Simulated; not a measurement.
# Fe2Se4, PBE: a self-consistent calculation at fixed positions

Program: an electronic-structure code (development build), plane waves with its own PAW datasets. The cell is strained, with displaced atoms. It was generated, and needn't be a real material.

## Input

Lengths are in Å, energies in eV and positions fractional. Keys for the starting density, mixing and convergence are left out.

```yaml
crystal:
  lattice:
    - [4.70486, 0.030827, -0.027404]
    - [0.037187, 5.68285, 0.003302]
    - [-0.020481, 0.002046, 3.513942]
  atoms:
    - { symbol: Fe, position: [0.005539, 0.975006, 0.009457], spin: 4.0 }
    - { symbol: Fe, position: [0.469465, 0.4804, 0.528542], spin: 4.0 }
    - { symbol: Se, position: [0.218233, 0.359747, 0.031365], spin: 0.0 }
    - { symbol: Se, position: [0.783081, 0.628751, 0.985227], spin: 0.0 }
    - { symbol: Se, position: [0.702386, 0.129206, 0.521658], spin: 0.0 }
    - { symbol: Se, position: [0.298503, 0.880756, 0.498674], spin: 0.0 }
kpoints:
  mp_grid: { grid: [4, 3, 5], shift: [0.5, 0.0, 0.0] }
magnetization:
  spin_polarized: true
scf:
  occupations: { method: methfessel_paxton, width: 0.1411 }
hamiltonian:
  pseudopotentials: { kind: paw }
  xc: pbe
total_charge: 1
basis:
  ecutwfc: 420
```

## Result

- Free energy: -30853.1193 eV per cell, -5142.1866 eV per atom (its zero depends on the PAW datasets)
- Energy extrapolated to zero smearing: -30853.1200 eV per cell
- Valence electrons: 95
- k-points at the start of the run: 30
- Spin: collinear
- Total spin moment of the cell: about 0.1 μB

Electrons near each atom are the smooth valence density's integral over a sphere (radii in Å: Fe 1.40, Se 1.40). The spheres may overlap, only waves up to 11 Å⁻¹ are summed, and the values aren't ionic charges. The spin moments are the program's own, from other spheres that don't overlap.

| Atom | Electrons | Spin moment, μB |
|---|---|---|
| Fe 1 | 16.26 | 0.11 |
| Fe 2 | 16.34 | -0.07 |
| Se 3 | 15.22 | 0.00 |
| Se 4 | 15.08 | 0.00 |
| Se 5 | 15.14 | 0.00 |
| Se 6 | 15.20 | 0.00 |

Long-wave Fourier components of the smooth valence density, as its integral over the cell times exp(-iG·r), in electrons:

| h k l | d, Å | Re | Im |
|---|---|---|---|
| 0 1 0 | 5.683 | 1.23 | -0.80 |
| 1 0 0 | 4.704 | -2.27 | -3.13 |
| 1 1 0 | 3.647 | 14.8 | 4.44 |
| 1 -1 0 | 3.601 | 18.0 | -2.73 |
| 0 0 1 | 3.514 | 0.03 | 1.78 |
| 0 1 1 | 2.990 | -7.77 | 2.09 |
| 0 1 -1 | 2.987 | -6.03 | 4.30 |
| 0 2 0 | 2.841 | 19.0 | 5.98 |
| 1 0 -1 | 2.831 | 36.1 | 5.12 |
| 1 0 1 | 2.800 | 27.9 | -1.29 |
| 1 1 -1 | 2.541 | -24.3 | -4.78 |
| 1 -1 -1 | 2.527 | 26.7 | -2.17 |
| 1 1 1 | 2.520 | -24.8 | 0.53 |
| 1 -1 1 | 2.503 | 29.2 | -3.19 |

This state isn't known to be the ground state.
